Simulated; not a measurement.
# Br2K2F8, a composed functional: a self-consistent calculation at fixed positions

Program: an electronic-structure code (development build), plane waves with its own PAW datasets. The cell is strained, with displaced atoms. It was generated, and needn't be a real material.

## Input

Lengths are in Å, energies in eV and positions fractional. Keys for the starting density, mixing and convergence are left out.

```yaml
crystal:
  lattice:
    - [-0.044262, 6.138584, -0.03101]
    - [6.18423, -0.044262, 0.016409]
    - [3.05512, 3.075251, -5.769371]
  atoms:
    - { symbol: Br, position: [0.485232, 0.972052, 0.001074] }
    - { symbol: Br, position: [0.016735, 0.495626, 0.004471] }
    - { symbol: K, position: [0.743888, 0.750127, 0.498157] }
    - { symbol: K, position: [0.287226, 0.263778, 0.479051] }
    - { symbol: F, position: [0.534251, 0.040415, 0.235372] }
    - { symbol: F, position: [0.043549, 0.230707, 0.250605] }
    - { symbol: F, position: [0.219348, 0.733357, 0.249769] }
    - { symbol: F, position: [0.71859, 0.526722, 0.250938] }
    - { symbol: F, position: [0.946088, 0.759484, 0.769757] }
    - { symbol: F, position: [0.4716, 0.95248, 0.764167] }
    - { symbol: F, position: [0.279601, 0.461369, 0.756405] }
    - { symbol: F, position: [0.775404, 0.293335, 0.758035] }
kpoints:
  mp_grid: { grid: [4, 4, 3], shift: [0.0, 0.0, 0.0] }
magnetization:
  spin_polarized: false
scf:
  occupations: { method: fermi_dirac, width: 0.0993 }
  lower_state_search: "off"
hamiltonian:
  pseudopotentials: { kind: paw }
  xc: { exchange: { b88: 0.28, rpw86: 0.72 }, correlation: pbesol }
basis:
  ecutwfc: 420
```

## Result

- Free energy: -15265.0924 eV per cell, -1272.0910 eV per atom (its zero depends on the PAW datasets)
- Energy extrapolated to zero smearing: -15265.0924 eV per cell
- Valence electrons: 88
- k-points at the start of the run: 26
- Spin: not polarised

Electrons near each atom are the smooth valence density's integral over a sphere (radii in Å: Br 1.40, K 1.40, F 0.96). The spheres may overlap, only waves up to 11 Å⁻¹ are summed, and the values aren't ionic charges.

| Atom | Electrons |
|---|---|
| Br 1 | 6.60 |
| Br 2 | 6.23 |
| K 3 | 7.83 |
| K 4 | 7.83 |
| F 5 | 6.64 |
| F 6 | 6.65 |
| F 7 | 6.70 |
| F 8 | 6.64 |
| F 9 | 6.62 |
| F 10 | 6.71 |
| F 11 | 6.65 |
| F 12 | 6.61 |

Long-wave Fourier components of the smooth valence density, as its integral over the cell times exp(-iG·r), in electrons:

| h k l | d, Å | Re | Im |
|---|---|---|---|
| 0 0 1 | 5.762 | -1.83 | -1.26 |
| 0 1 0 | 5.460 | -2.19 | 0.67 |
| 1 0 1 | 5.440 | -0.79 | -0.97 |
| 0 1 1 | 5.437 | -0.48 | -0.28 |
| 1 0 0 | 5.395 | -2.49 | 0.10 |
| 1 -1 0 | 4.388 | -10.6 | -0.80 |
| 1 1 1 | 4.325 | -10.6 | -2.00 |
| 1 -1 1 | 3.509 | -19.7 | 0.54 |
| 1 -1 -1 | 3.473 | -17.7 | 1.14 |
| 1 1 2 | 3.465 | -16.2 | 0.82 |
| 1 1 0 | 3.454 | -19.4 | -0.01 |
| 1 0 2 | 3.271 | 0.02 | 0.06 |
| 0 1 -1 | 3.270 | 2.77 | 1.96 |
| 0 1 2 | 3.255 | 1.01 | 0.17 |

This state isn't known to be the ground state.
